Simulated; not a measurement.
# Zn2Te2N4H8, a composed functional: a self-consistent calculation at fixed positions

Program: an electronic-structure code (development build), plane waves with its own PAW datasets. The cell is strained, with displaced atoms. It was generated, and needn't be a real material.

## Input

Lengths are in Å, energies in eV and positions fractional. Keys for the starting density, mixing and convergence are left out.

```yaml
crystal:
  lattice:
    - [4.216639, 0.021361, -0.014963]
    - [0.034937, 7.244473, -0.090592]
    - [-1.157465, -0.100378, 7.27264]
  atoms:
    - { symbol: Zn, position: [0.772455, 0.953227, 0.553074] }
    - { symbol: Zn, position: [0.238767, 0.455081, 0.448822] }
    - { symbol: Te, position: [0.781159, 0.327457, 0.623613] }
    - { symbol: Te, position: [0.213188, 0.822862, 0.369539] }
    - { symbol: "N", position: [0.829886, 0.829839, 0.815768] }
    - { symbol: "N", position: [0.171891, 0.338092, 0.17973] }
    - { symbol: H, position: [0.803353, 0.685148, 0.807509] }
    - { symbol: H, position: [0.184572, 0.191093, 0.197271] }
    - { symbol: H, position: [0.051546, 0.875478, 0.884822] }
    - { symbol: H, position: [0.938023, 0.364482, 0.119376] }
    - { symbol: "N", position: [0.62191, 0.896802, 0.931482] }
    - { symbol: "N", position: [0.398235, 0.400379, 0.064196] }
    - { symbol: H, position: [0.598212, 0.037034, 0.920049] }
    - { symbol: H, position: [0.41012, 0.539691, 0.088415] }
    - { symbol: H, position: [0.741494, 0.88728, 0.054157] }
    - { symbol: H, position: [0.251927, 0.376956, 0.940979] }
kpoints:
  mp_grid: { grid: [4, 3, 3], shift: [0.0, 0.0, 0.0] }
magnetization:
  spin_polarized: false
scf:
  occupations: { method: fermi_dirac, width: 0.0524 }
  lower_state_search: "off"
hamiltonian:
  pseudopotentials: { kind: paw }
  xc: { exchange: r2scan, correlation: pbe }
total_charge: -2
basis:
  ecutwfc: 500
```

## Result

- Free energy: -22296.0429 eV per cell, -1393.5027 eV per atom (its zero depends on the PAW datasets)
- Energy extrapolated to zero smearing: -22296.0160 eV per cell
- Valence electrons: 86
- k-points at the start of the run: 19
- Spin: not polarised

Electrons near each atom are the smooth valence density's integral over a sphere (radii in Å: Zn 1.40, Te 1.40, N 1.02, H 0.66). The spheres may overlap, only waves up to 11 Å⁻¹ are summed, and the values aren't ionic charges.

| Atom | Electrons |
|---|---|
| Zn 1 | 11.38 |
| Zn 2 | 11.41 |
| Te 3 | 14.28 |
| Te 4 | 14.28 |
| N 5 | 5.61 |
| N 6 | 5.49 |
| H 7 | 0.90 |
| H 8 | 0.87 |
| H 9 | 0.93 |
| H 10 | 0.95 |
| N 11 | 5.69 |
| N 12 | 5.50 |
| H 13 | 0.97 |
| H 14 | 0.97 |
| H 15 | 1.10 |
| H 16 | 0.98 |

Long-wave Fourier components of the smooth valence density, as its integral over the cell times exp(-iG·r), in electrons:

| h k l | d, Å | Re | Im |
|---|---|---|---|
| 0 0 1 | 7.267 | -23.9 | -0.18 |
| 0 1 0 | 7.242 | -0.60 | 0.43 |
| 0 1 -1 | 5.196 | -4.01 | -5.12 |
| 0 1 1 | 5.066 | 4.71 | 5.31 |
| 1 0 0 | 4.162 | 5.30 | 0.45 |
| 1 0 -1 | 3.891 | 21.9 | 0.08 |
| 0 0 2 | 3.633 | 15.0 | -0.19 |
| 0 2 0 | 3.621 | 1.45 | 42.8 |
| 1 1 0 | 3.617 | 4.67 | 16.7 |
| 1 -1 0 | 3.600 | -2.67 | 15.4 |
| 1 1 -1 | 3.455 | -14.1 | -2.33 |
| 1 -1 -1 | 3.401 | 13.2 | -3.08 |
| 1 0 1 | 3.385 | -37.3 | -0.01 |
| 0 1 -2 | 3.281 | 23.1 | -7.79 |

This state isn't known to be the ground state.
